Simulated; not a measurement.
# N8P8, PBE: a self-consistent calculation at fixed positions

Program: an electronic-structure code (development build), plane waves with its own PAW datasets. The cell is a known structure type with other elements put in, then strained and with its atoms displaced. It was generated, and needn't be a real material.

## Input

Lengths are in Å, energies in eV and positions fractional. Keys for the starting density, mixing and convergence are left out.

```yaml
crystal:
  lattice:
    - [3.851098, 3.915463, -0.015471]
    - [4.020253, -4.098155, -0.026621]
    - [1.582117, -0.046383, -7.571826]
  atoms:
    - { symbol: "N", position: [0.540809, 0.457763, 0.25398] }
    - { symbol: "N", position: [0.448034, 0.568495, 0.735728] }
    - { symbol: P, position: [0.529934, 0.758323, 0.101791] }
    - { symbol: P, position: [0.190276, 0.460019, 0.363554] }
    - { symbol: P, position: [0.447973, 0.244197, 0.862912] }
    - { symbol: P, position: [0.773699, 0.528776, 0.628114] }
    - { symbol: "N", position: [0.037436, 0.970864, 0.252618] }
    - { symbol: "N", position: [0.961401, 0.052278, 0.75063] }
    - { symbol: "N", position: [0.466381, 0.902245, 0.312884] }
    - { symbol: "N", position: [0.113677, 0.507315, 0.151185] }
    - { symbol: "N", position: [0.500039, 0.101386, 0.680129] }
    - { symbol: "N", position: [0.904435, 0.490341, 0.849174] }
    - { symbol: P, position: [0.170032, 0.812668, 0.440026] }
    - { symbol: P, position: [0.215979, 0.778814, 0.051196] }
    - { symbol: P, position: [0.816007, 0.220672, 0.569519] }
    - { symbol: P, position: [0.810485, 0.194031, 0.9424] }
kpoints:
  mp_grid: { grid: [4, 3, 3], shift: [0.0, 0.0, 0.0] }
magnetization:
  spin_polarized: false
scf:
  occupations: { method: fermi_dirac, width: 0.1196 }
  lower_state_search: "off"
hamiltonian:
  pseudopotentials: { kind: paw }
  xc: pbe
basis:
  ecutwfc: 420
```

## Result

- Free energy: -9097.2182 eV per cell, -568.5761 eV per atom (its zero depends on the PAW datasets)
- Energy extrapolated to zero smearing: -9096.9733 eV per cell
- Valence electrons: 80
- k-points at the start of the run: 19
- Spin: not polarised

Electrons near each atom are the smooth valence density's integral over a sphere (radii in Å: N 1.02, P 1.39). The spheres may overlap, only waves up to 11 Å⁻¹ are summed, and the values aren't ionic charges.

| Atom | Electrons |
|---|---|
| N 1 | 4.52 |
| N 2 | 4.57 |
| P 3 | 5.30 |
| P 4 | 5.14 |
| P 5 | 5.18 |
| P 6 | 5.31 |
| N 7 | 4.52 |
| N 8 | 4.66 |
| N 9 | 4.65 |
| N 10 | 4.99 |
| N 11 | 4.78 |
| N 12 | 4.70 |
| P 13 | 5.19 |
| P 14 | 5.60 |
| P 15 | 5.40 |
| P 16 | 5.14 |

Long-wave Fourier components of the smooth valence density, as its integral over the cell times exp(-iG·r), in electrons:

| h k l | d, Å | Re | Im |
|---|---|---|---|
| 0 0 1 | 7.563 | 1.74 | 0.84 |
| 0 1 0 | 5.670 | -4.14 | -0.34 |
| 1 0 0 | 5.432 | -1.37 | -1.87 |
| 0 1 1 | 4.920 | 9.00 | 0.98 |
| 1 0 1 | 4.754 | -10.8 | -0.91 |
| 0 1 -1 | 4.230 | -13.9 | 0.67 |
| 1 0 -1 | 4.135 | 12.7 | -0.02 |
| 1 -1 0 | 4.004 | -7.80 | 1.09 |
| 1 1 0 | 3.846 | 10.1 | -1.90 |
| 0 0 2 | 3.782 | -16.0 | -0.76 |
| 1 1 1 | 3.761 | -0.54 | 0.25 |
| 1 -1 -1 | 3.542 | -4.34 | 2.28 |
| 1 -1 1 | 3.535 | 2.24 | 1.93 |
| 0 1 2 | 3.401 | 2.17 | 2.17 |

This state isn't known to be the ground state.
